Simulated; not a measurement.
# SF3, r2SCAN: a self-consistent calculation at fixed positions

Program: an electronic-structure code (development build), plane waves with its own PAW datasets. The system is an isolated atom, molecule or cluster in a periodic box.

## Input

Lengths are in Å, energies in eV and positions fractional. Keys for the starting density, mixing and convergence are left out.

```yaml
crystal:
  lattice:
    - [9.944777, 0.0, 0.0]
    - [0.0, 10.786311, 0.0]
    - [0.0, 0.0, 10.767387]
  atoms:
    - { symbol: S, position: [0.456264601, 0.524828981, 0.474361693] }
    - { symbol: F, position: [0.570879547, 0.60435896, 0.396336375] }
    - { symbol: F, position: [0.429120453, 0.602246302, 0.603663625] }
    - { symbol: F, position: [0.528234784, 0.39564104, 0.514445413] }
kpoints:
  mp_grid: { grid: [1, 1, 1], shift: [0.0, 0.0, 0.0] }
magnetization:
  spin_polarized: false
scf:
  occupations: { method: fermi_dirac }
  lower_state_search: "off"
hamiltonian:
  pseudopotentials: { kind: paw }
  xc: r2scan
basis:
  ecutwfc: 500
```

## Result

- Free energy: -3329.3476 eV per cell, -832.3369 eV per atom (its zero depends on the PAW datasets)
- Energy extrapolated to zero smearing: -3329.2306 eV per cell
- Valence electrons: 27
- k-points at the start of the run: 1
- Spin: not polarised

Electrons near each atom are the smooth valence density's integral over a sphere (radii in Å: S 1.32, F 0.96). The spheres may overlap, only waves up to 11 Å⁻¹ are summed, and the values aren't ionic charges.

| Atom | Electrons |
|---|---|
| S 1 | 6.77 |
| F 2 | 6.74 |
| F 3 | 6.75 |
| F 4 | 6.76 |

Long-wave Fourier components of the smooth valence density, as its integral over the cell times exp(-iG·r), in electrons:

| h k l | d, Å | Re | Im |
|---|---|---|---|
| 0 1 0 | 10.786 | -21.8 | 5.01 |
| 0 0 1 | 10.767 | -23.1 | -0.22 |
| 1 0 0 | 9.945 | -24.3 | -0.19 |
| 0 1 1 | 7.620 | 19.3 | -2.90 |
| 0 1 -1 | 7.620 | 18.2 | -3.43 |
| 1 1 0 | 7.311 | 20.5 | -3.68 |
| 1 -1 0 | 7.311 | 18.7 | 4.46 |
| 1 0 1 | 7.306 | 24.1 | 0.25 |
| 1 0 -1 | 7.306 | 17.7 | -0.04 |
| 1 1 1 | 6.049 | -20.7 | 4.11 |
| 1 1 -1 | 6.049 | -14.8 | 0.20 |
| 1 -1 1 | 6.049 | -18.0 | -5.10 |
| 1 -1 -1 | 6.049 | -14.1 | -0.42 |
| 0 2 0 | 5.393 | 9.22 | -7.58 |

This state isn't known to be the ground state.
